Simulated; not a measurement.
# Tl9Y3, a composed functional: a self-consistent calculation at fixed positions

Program: an electronic-structure code (development build), plane waves with its own PAW datasets. The cell is a slab in vacuum. It was generated, and needn't be a real material.

## Input

Lengths are in Å, energies in eV and positions fractional. Keys for the starting density, mixing and convergence are left out.

```yaml
crystal:
  lattice:
    - [4.568993, 0.0, 0.0]
    - [0.035213, 4.765076, 0.0]
    - [0.0, 0.0, 25.544776]
  atoms:
    - { symbol: Tl, position: [0.489497, 0.937854, 0.134933] }
    - { symbol: Tl, position: [0.491407, 0.930758, 0.327336] }
    - { symbol: Tl, position: [0.499131, 0.913718, 0.501191] }
    - { symbol: Tl, position: [0.42727, 0.437959, 0.046176] }
    - { symbol: Tl, position: [0.486017, 0.459062, 0.224351] }
    - { symbol: Tl, position: [0.461875, 0.442573, 0.401542] }
    - { symbol: Tl, position: [0.004738, 0.481356, 0.140351] }
    - { symbol: Tl, position: [0.021417, 0.453352, 0.316031] }
    - { symbol: Tl, position: [0.99274, 0.445418, 0.496337] }
    - { symbol: "Y", position: [0.935323, 0.98491, 0.033213] }
    - { symbol: "Y", position: [0.962992, 0.983097, 0.225602] }
    - { symbol: "Y", position: [0.987514, 0.960248, 0.410236] }
kpoints:
  mp_grid: { grid: [4, 4, 1], shift: [0.0, 0.0, 0.0] }
magnetization:
  spin_polarized: false
scf:
  occupations: { method: fermi_dirac }
  lower_state_search: "off"
hamiltonian:
  pseudopotentials: { kind: paw }
  xc:
    exchange: { pbe: { weight: 1.0, kappa: 0.543, mu: 0.1128 } }
    correlation: { pbe: { weight: 1.0, beta: 0.0734 } }
basis:
  ecutwfc: 420
```

## Result

- Free energy: -112601.8073 eV per cell, -9383.4839 eV per atom (its zero depends on the PAW datasets)
- Energy extrapolated to zero smearing: -112601.7125 eV per cell
- Valence electrons: 150
- k-points at the start of the run: 10
- Spin: not polarised

Electrons near each atom are the smooth valence density's integral over a sphere (radii in Å: Tl 1.40, Y 1.40). The spheres may overlap, only waves up to 11 Å⁻¹ are summed, and the values aren't ionic charges.

| Atom | Electrons |
|---|---|
| Tl 1 | 11.34 |
| Tl 2 | 11.38 |
| Tl 3 | 11.25 |
| Tl 4 | 11.32 |
| Tl 5 | 11.35 |
| Tl 6 | 11.40 |
| Tl 7 | 11.35 |
| Tl 8 | 11.36 |
| Tl 9 | 11.27 |
| Y 10 | 8.70 |
| Y 11 | 8.83 |
| Y 12 | 8.87 |

Long-wave Fourier components of the smooth valence density, as its integral over the cell times exp(-iG·r), in electrons:

| h k l | d, Å | Re | Im |
|---|---|---|---|
| 0 0 1 | 25.545 | -13.2 | -85.6 |
| 0 0 2 | 12.772 | 12.3 | -1.74 |
| 0 0 3 | 8.515 | -10.7 | -24.5 |
| 0 0 4 | 6.386 | 8.26 | -5.06 |
| 0 0 5 | 5.109 | -7.54 | -2.56 |
| 0 1 0 | 4.765 | -7.12 | -0.67 |
| 0 1 1 | 4.684 | -1.07 | 2.99 |
| 0 1 -1 | 4.684 | 0.36 | -8.53 |
| 1 0 0 | 4.569 | -6.04 | -4.47 |
| 1 0 1 | 4.497 | -3.47 | 3.88 |
| 1 0 -1 | 4.497 | 2.49 | -3.84 |
| 0 1 2 | 4.465 | 2.94 | 0.84 |
| 0 1 -2 | 4.465 | 1.49 | -1.09 |
| 1 0 2 | 4.302 | 0.68 | -0.19 |

This state isn't known to be the ground state.
